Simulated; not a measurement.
# OsPd3, a composed functional +U: a self-consistent calculation at fixed positions

Program: an electronic-structure code (development build), plane waves with its own PAW datasets. The cell is a known structure type with other elements put in, at an estimated volume. It was generated, and needn't be a real material.

## Input

Lengths are in Å, energies in eV and positions fractional. Keys for the starting density, mixing and convergence are left out.

```yaml
crystal:
  lattice:
    - [3.780502, 0.0, 0.0]
    - [0.0, 3.780502, 0.0]
    - [0.0, 0.0, 3.780502]
  atoms:
    - { symbol: Os, position: [0.0, 0.0, 0.0] }
    - { symbol: Pd, position: [0.0, 0.5, 0.5] }
    - { symbol: Pd, position: [0.5, 0.0, 0.5] }
    - { symbol: Pd, position: [0.5, 0.5, 0.0] }
kpoints:
  mp_grid: { grid: [5, 5, 5], shift: [0.5, 0.5, 0.5] }
magnetization:
  spin_polarized: false
scf:
  occupations: { method: methfessel_paxton, width: 0.0436 }
  lower_state_search: "off"
hamiltonian:
  pseudopotentials: { kind: paw }
  xc: { exchange: r2scan, correlation: pbe }
  hubbard:
    projectors: all-electron-ortho-atomic
    sites: [{ species: Os, l: d, u_eff: 0.66 }]
basis:
  ecutwfc: 500
```

## Result

- Free energy: -32349.3502 eV per cell, -8087.3376 eV per atom (its zero depends on the PAW datasets)
- Energy extrapolated to zero smearing: -32349.3495 eV per cell
- Valence electrons: 70
- k-points at the start of the run: 10
- Spin: not polarised

Electrons near each atom are the smooth valence density's integral over a sphere (radii in Å: Os 1.40, Pd 1.40). The spheres may overlap, only waves up to 11 Å⁻¹ are summed, and the values aren't ionic charges.

| Atom | Electrons |
|---|---|
| Os 1 | 14.98 |
| Pd 2 | 17.70 |
| Pd 3 | 17.70 |
| Pd 4 | 17.70 |

Eigenvalues of the Hubbard occupation matrices (for one spin):

- Os 1 5d: 0.69 0.69 0.69 0.78 0.78

Long-wave Fourier components of the smooth valence density, as its integral over the cell times exp(-iG·r), in electrons:

| h k l | d, Å | Re | Im |
|---|---|---|---|
| 0 0 1 | 3.780 | -2.49 | 0.00 |
| 0 1 0 | 3.780 | -2.49 | 0.00 |
| 1 0 0 | 3.780 | -2.49 | 0.00 |
| 0 1 1 | 2.673 | -2.55 | 0.00 |
| 0 1 -1 | 2.673 | -2.55 | 0.00 |
| 1 0 1 | 2.673 | -2.55 | 0.00 |
| 1 0 -1 | 2.673 | -2.55 | 0.00 |
| 1 1 0 | 2.673 | -2.55 | 0.00 |
| 1 -1 0 | 2.673 | -2.55 | 0.00 |
| 1 1 1 | 2.183 | 31.1 | 0.00 |
| 1 1 -1 | 2.183 | 31.1 | 0.00 |
| 1 -1 1 | 2.183 | 31.1 | 0.00 |
| 1 -1 -1 | 2.183 | 31.1 | 0.00 |
| 0 0 2 | 1.890 | 24.9 | 0.00 |

This state isn't known to be the ground state.
